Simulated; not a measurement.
# C2Cl2O4Pb2Zr2H2I2, r2SCAN: a self-consistent calculation at fixed positions

Program: an electronic-structure code (development build), plane waves with its own PAW datasets. The cell is a stack of two films. It was generated, and needn't be a real material.

## Input

Lengths are in Å, energies in eV and positions fractional. Keys for the starting density, mixing and convergence are left out.

```yaml
crystal:
  lattice:
    - [9.115388, -0.159205, 0.028692]
    - [0.062999, 4.231218, 0.000966]
    - [0.026248, 0.0011, 8.805102]
  atoms:
    - { symbol: C, position: [0.387549, 0.402727, 0.194092] }
    - { symbol: C, position: [0.410628, 0.07071, 0.322548] }
    - { symbol: Cl, position: [0.768136, 0.017391, 0.144806] }
    - { symbol: Cl, position: [0.023677, 0.476809, 0.369683] }
    - { symbol: O, position: [0.501915, 0.543312, 0.16762] }
    - { symbol: O, position: [0.295273, 0.418258, 0.114705] }
    - { symbol: O, position: [0.295066, 0.954463, 0.343781] }
    - { symbol: O, position: [0.511218, 0.07388, 0.409215] }
    - { symbol: Pb, position: [0.683268, 0.516838, 0.409475] }
    - { symbol: Pb, position: [0.10851, 0.975159, 0.110761] }
    - { symbol: Zr, position: [0.652584, 0.340788, 0.673692] }
    - { symbol: Zr, position: [0.069409, 0.871268, 0.724816] }
    - { symbol: H, position: [0.818082, 0.836929, 0.599968] }
    - { symbol: H, position: [0.931127, 0.329027, 0.797782] }
    - { symbol: I, position: [0.264202, 0.348457, 0.87632] }
    - { symbol: I, position: [0.689127, 0.848097, 0.92177] }
kpoints:
  mp_grid: { grid: [2, 4, 2], shift: [0.0, 0.0, 0.0] }
magnetization:
  spin_polarized: false
scf:
  occupations: { method: fermi_dirac, width: 0.0143 }
  lower_state_search: "off"
hamiltonian:
  pseudopotentials: { kind: paw }
  xc: r2scan
basis:
  ecutwfc: 500
```

## Result

- Free energy: -52253.2500 eV per cell, -3265.8281 eV per atom (its zero depends on the PAW datasets)
- Energy extrapolated to zero smearing: -52253.2470 eV per cell
- Valence electrons: 134
- k-points at the start of the run: 12
- Spin: not polarised

Electrons near each atom are the smooth valence density's integral over a sphere (radii in Å: C 1.06, Cl 1.28, O 0.95, Pb 1.40, Zr 1.40, H 0.66, I 1.40). The spheres may overlap, only waves up to 11 Å⁻¹ are summed, and the values aren't ionic charges.

| Atom | Electrons |
|---|---|
| C 1 | 6.37 |
| C 2 | 6.04 |
| Cl 3 | 6.39 |
| Cl 4 | 6.15 |
| O 5 | 6.02 |
| O 6 | 6.36 |
| O 7 | 6.09 |
| O 8 | 6.09 |
| Pb 9 | 12.00 |
| Pb 10 | 11.82 |
| Zr 11 | 9.96 |
| Zr 12 | 9.64 |
| H 13 | 0.57 |
| H 14 | 0.57 |
| I 15 | 15.20 |
| I 16 | 15.25 |

Long-wave Fourier components of the smooth valence density, as its integral over the cell times exp(-iG·r), in electrons:

| h k l | d, Å | Re | Im |
|---|---|---|---|
| 1 0 0 | 9.117 | -11.4 | -1.32 |
| 0 0 1 | 8.805 | 15.3 | -8.34 |
| 1 0 1 | 6.353 | -1.92 | -5.42 |
| 1 0 -1 | 6.314 | 11.2 | -22.1 |
| 2 0 0 | 4.558 | -21.4 | -27.4 |
| 0 0 2 | 4.402 | -6.87 | 14.5 |
| 0 1 0 | 4.232 | 1.40 | -4.48 |
| 2 0 1 | 4.058 | -5.15 | -10.8 |
| 2 0 -1 | 4.038 | -29.6 | 9.18 |
| 1 0 2 | 3.974 | -5.28 | 0.53 |
| 1 0 -2 | 3.955 | -2.78 | 20.8 |
| 1 -1 0 | 3.842 | 25.4 | -9.16 |
| 1 1 0 | 3.835 | -2.48 | 7.63 |
| 0 1 1 | 3.815 | 8.75 | 2.48 |

This state isn't known to be the ground state.
